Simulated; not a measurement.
# Mn2Lu4Se8, LDA: a self-consistent calculation at fixed positions

Program: an electronic-structure code (development build), plane waves with its own PAW datasets. The cell is a known structure type with other elements put in, at an estimated volume. It was generated, and needn't be a real material.

## Input

Lengths are in Å, energies in eV and positions fractional. Keys for the starting density, mixing and convergence are left out.

```yaml
crystal:
  lattice:
    - [0.0, 5.691708, 5.691708]
    - [5.691708, 0.0, 5.691708]
    - [5.691708, 5.691708, 0.0]
  atoms:
    - { symbol: Mn, position: [0.0, 0.0, 0.0] }
    - { symbol: Mn, position: [0.25, 0.25, 0.25] }
    - { symbol: Lu, position: [0.625, 0.625, 0.625] }
    - { symbol: Lu, position: [0.125, 0.625, 0.625] }
    - { symbol: Lu, position: [0.625, 0.625, 0.125] }
    - { symbol: Lu, position: [0.625, 0.125, 0.625] }
    - { symbol: Se, position: [0.373, 0.373, 0.373] }
    - { symbol: Se, position: [0.369, 0.877, 0.877] }
    - { symbol: Se, position: [0.373, 0.373, 0.881] }
    - { symbol: Se, position: [0.877, 0.369, 0.877] }
    - { symbol: Se, position: [0.881, 0.373, 0.373] }
    - { symbol: Se, position: [0.877, 0.877, 0.877] }
    - { symbol: Se, position: [0.373, 0.881, 0.373] }
    - { symbol: Se, position: [0.877, 0.877, 0.369] }
kpoints:
  mp_grid: { grid: [3, 3, 3], shift: [0.0, 0.0, 0.0] }
magnetization:
  spin_polarized: false
scf:
  occupations: { method: fermi_dirac }
  lower_state_search: "off"
hamiltonian:
  pseudopotentials: { kind: paw }
  xc: lda
basis:
  ecutwfc: 420
```

## Result

- Free energy: -108733.6040 eV per cell, -7766.6860 eV per atom (its zero depends on the PAW datasets)
- Energy extrapolated to zero smearing: -108733.2136 eV per cell
- Valence electrons: 258
- k-points at the start of the run: 4
- Spin: not polarised

Electrons near each atom are the smooth valence density's integral over a sphere (radii in Å: Mn 1.40, Lu 1.40, Se 1.40). The spheres may overlap, only waves up to 11 Å⁻¹ are summed, and the values aren't ionic charges.

| Atom | Electrons |
|---|---|
| Mn 1 | 14.39 |
| Mn 2 | 14.39 |
| Lu 3 | 22.74 |
| Lu 4 | 22.74 |
| Lu 5 | 22.74 |
| Lu 6 | 22.74 |
| Se 7 | 15.07 |
| Se 8 | 15.07 |
| Se 9 | 15.07 |
| Se 10 | 15.07 |
| Se 11 | 15.07 |
| Se 12 | 15.07 |
| Se 13 | 15.07 |
| Se 14 | 15.07 |

Long-wave Fourier components of the smooth valence density, as its integral over the cell times exp(-iG·r), in electrons:

| h k l | d, Å | Re | Im |
|---|---|---|---|
| 1 1 1 | 6.572 | -16.7 | -16.7 |
| 0 0 1 | 6.572 | -16.7 | 16.7 |
| 0 1 0 | 6.572 | -16.7 | 16.7 |
| 1 0 0 | 6.572 | -16.7 | 16.7 |
| 1 1 2 | 4.025 | 23.9 | 0.00 |
| 1 2 1 | 4.025 | 23.9 | 0.00 |
| 1 -1 0 | 4.025 | 23.9 | 0.00 |
| 2 1 1 | 4.025 | 23.9 | 0.00 |
| 0 1 -1 | 4.025 | 23.9 | 0.00 |
| 1 0 -1 | 4.025 | 23.9 | 0.00 |
| 0 1 2 | 3.432 | 37.6 | 37.6 |
| 0 2 1 | 3.432 | 37.6 | 37.6 |
| 1 0 2 | 3.432 | 37.6 | 37.6 |
| 1 2 0 | 3.432 | 37.6 | 37.6 |

This state isn't known to be the ground state.
